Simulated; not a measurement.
# SrSn2S2, B3LYP5: a self-consistent calculation at fixed positions

Program: an electronic-structure code (development build), plane waves with its own PAW datasets. The cell is a known structure type with other elements put in, then strained and with its atoms displaced. It was generated, and needn't be a real material.

## Input

Lengths are in Å, energies in eV and positions fractional. Keys for the starting density, mixing and convergence are left out.

```yaml
crystal:
  lattice:
    - [2.169391, 3.596375, -0.004736]
    - [-1.962178, 3.47674, -0.03356]
    - [-0.007991, -2.404558, 8.605477]
  atoms:
    - { symbol: Sr, position: [0.93066, 0.054352, 0.001497] }
    - { symbol: Sn, position: [0.145806, 0.246748, 0.663352] }
    - { symbol: Sn, position: [0.725136, 0.817951, 0.363869] }
    - { symbol: S, position: [0.389206, 0.464393, 0.219902] }
    - { symbol: S, position: [0.577096, 0.63348, 0.780837] }
kpoints:
  mp_grid: { grid: [3, 4, 1], shift: [0, 0, 0] }
magnetization:
  spin_polarized: false
scf:
  occupations: { method: gaussian, width: 0.0366 }
hamiltonian:
  pseudopotentials: { kind: paw }
  xc: b3lyp5
basis:
  ecutwfc: 420
```

## Result

The hybrid ran on the mesh above. Its free energy and density were then corrected to a 5×5×2 mesh, by adding the change that a BLYP run showed between the two meshes.

- Free energy: -17430.6901 eV per cell, -3486.1380 eV per atom (its zero depends on the PAW datasets)
- Valence electrons: 50
- k-points at the start of the run: 7
- Spin: not polarised

Electrons near each atom are the smooth valence density's integral over a sphere (radii in Å: Sr 1.40, Sn 1.40, S 1.32). The spheres may overlap, only waves up to 11 Å⁻¹ are summed, and the values aren't ionic charges.

| Atom | Electrons |
|---|---|
| Sr 1 | 8.09 |
| Sn 2 | 12.30 |
| Sn 3 | 12.21 |
| S 4 | 5.46 |
| S 5 | 5.52 |

Long-wave Fourier components of the smooth valence density, as its integral over the cell times exp(-iG·r), in electrons:

| h k l | d, Å | Re | Im |
|---|---|---|---|
| 0 0 1 | 8.592 | -4.26 | 1.23 |
| 0 0 2 | 4.296 | -7.39 | 0.99 |
| 1 0 0 | 3.624 | 3.65 | 3.58 |
| 1 0 -1 | 3.511 | -7.59 | -5.39 |
| 1 1 -1 | 3.505 | 2.95 | 2.50 |
| 0 1 0 | 3.436 | 3.62 | -0.94 |
| 1 1 0 | 3.396 | -7.70 | -3.23 |
| 0 1 -1 | 3.371 | -9.36 | -0.40 |
| 1 0 1 | 3.190 | 10.7 | 5.09 |
| 1 1 -2 | 3.112 | 11.7 | 5.72 |
| 0 1 1 | 3.036 | 11.3 | -3.57 |
| 1 0 -2 | 2.973 | 20.8 | 9.99 |
| 0 1 -2 | 2.906 | 22.7 | -3.40 |
| 1 1 1 | 2.898 | 23.3 | 0.94 |

This state isn't known to be the ground state.
